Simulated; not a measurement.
# Ni3Ga3Tm3, a composed functional: a self-consistent calculation at fixed positions

Program: an electronic-structure code (development build), plane waves with its own PAW datasets. The cell is a slab in vacuum. It was generated, and needn't be a real material.

## Input

Lengths are in Å, energies in eV and positions fractional. Keys for the starting density, mixing and convergence are left out.

```yaml
crystal:
  lattice:
    - [7.122725, 0.0, 0.0]
    - [3.108532, -6.097586, 0.0]
    - [0.0, 0.0, 15.375356]
  atoms:
    - { symbol: Ni, position: [0.004909, 0.993043, 0.049092] }
    - { symbol: Ni, position: [0.328508, 0.33019, 0.144486] }
    - { symbol: Ni, position: [0.680206, 0.665039, 0.163747] }
    - { symbol: Ga, position: [0.736752, 0.257864, 0.156769] }
    - { symbol: Ga, position: [0.012693, 0.717269, 0.155713] }
    - { symbol: Ga, position: [0.284521, 0.986281, 0.154425] }
    - { symbol: Tm, position: [0.381971, 0.610471, 0.049675] }
    - { symbol: Tm, position: [0.007272, 0.37209, 0.047678] }
    - { symbol: Tm, position: [0.62354, 0.999614, 0.053688] }
kpoints:
  mp_grid: { grid: [3, 3, 1], shift: [0.5, 0.5, 0.0] }
magnetization:
  spin_polarized: false
scf:
  occupations: { method: fermi_dirac }
  lower_state_search: standard
hamiltonian:
  pseudopotentials: { kind: paw }
  xc: { exchange: r2scan, correlation: pbe }
basis:
  ecutwfc: 500
```

## Result

- Free energy: -67658.0677 eV per cell, -7517.5631 eV per atom (its zero depends on the PAW datasets)
- Energy extrapolated to zero smearing: -67657.5739 eV per cell
- Valence electrons: 162
- k-points at the start of the run: 5
- Spin: not polarised

Electrons near each atom are the smooth valence density's integral over a sphere (radii in Å: Ni 1.38, Ga 1.40, Tm 1.40). The spheres may overlap, only waves up to 11 Å⁻¹ are summed, and the values aren't ionic charges.

| Atom | Electrons |
|---|---|
| Ni 1 | 17.67 |
| Ni 2 | 17.66 |
| Ni 3 | 17.43 |
| Ga 4 | 11.95 |
| Ga 5 | 11.99 |
| Ga 6 | 11.98 |
| Tm 7 | 20.94 |
| Tm 8 | 20.93 |
| Tm 9 | 20.96 |

Long-wave Fourier components of the smooth valence density, as its integral over the cell times exp(-iG·r), in electrons:

| h k l | d, Å | Re | Im |
|---|---|---|---|
| 0 0 1 | 15.375 | 123 | -87.6 |
| 0 0 2 | 7.688 | 39.7 | -114 |
| 1 0 0 | 6.346 | 0.71 | -1.26 |
| 0 1 0 | 6.098 | -0.54 | -0.37 |
| 1 1 0 | 5.949 | -2.01 | 2.10 |
| 1 0 1 | 5.866 | 4.38 | 1.23 |
| 1 0 -1 | 5.866 | 2.55 | -6.80 |
| 0 1 1 | 5.668 | 3.67 | 1.85 |
| 0 1 -1 | 5.668 | 1.17 | -5.75 |
| 1 1 1 | 5.548 | 2.44 | 8.73 |
| 1 1 -1 | 5.548 | 1.28 | -3.08 |
| 0 0 3 | 5.125 | -20.1 | -76.0 |
| 1 0 2 | 4.894 | 7.40 | -1.43 |
| 1 0 -2 | 4.894 | 10.6 | -7.75 |

This state isn't known to be the ground state.
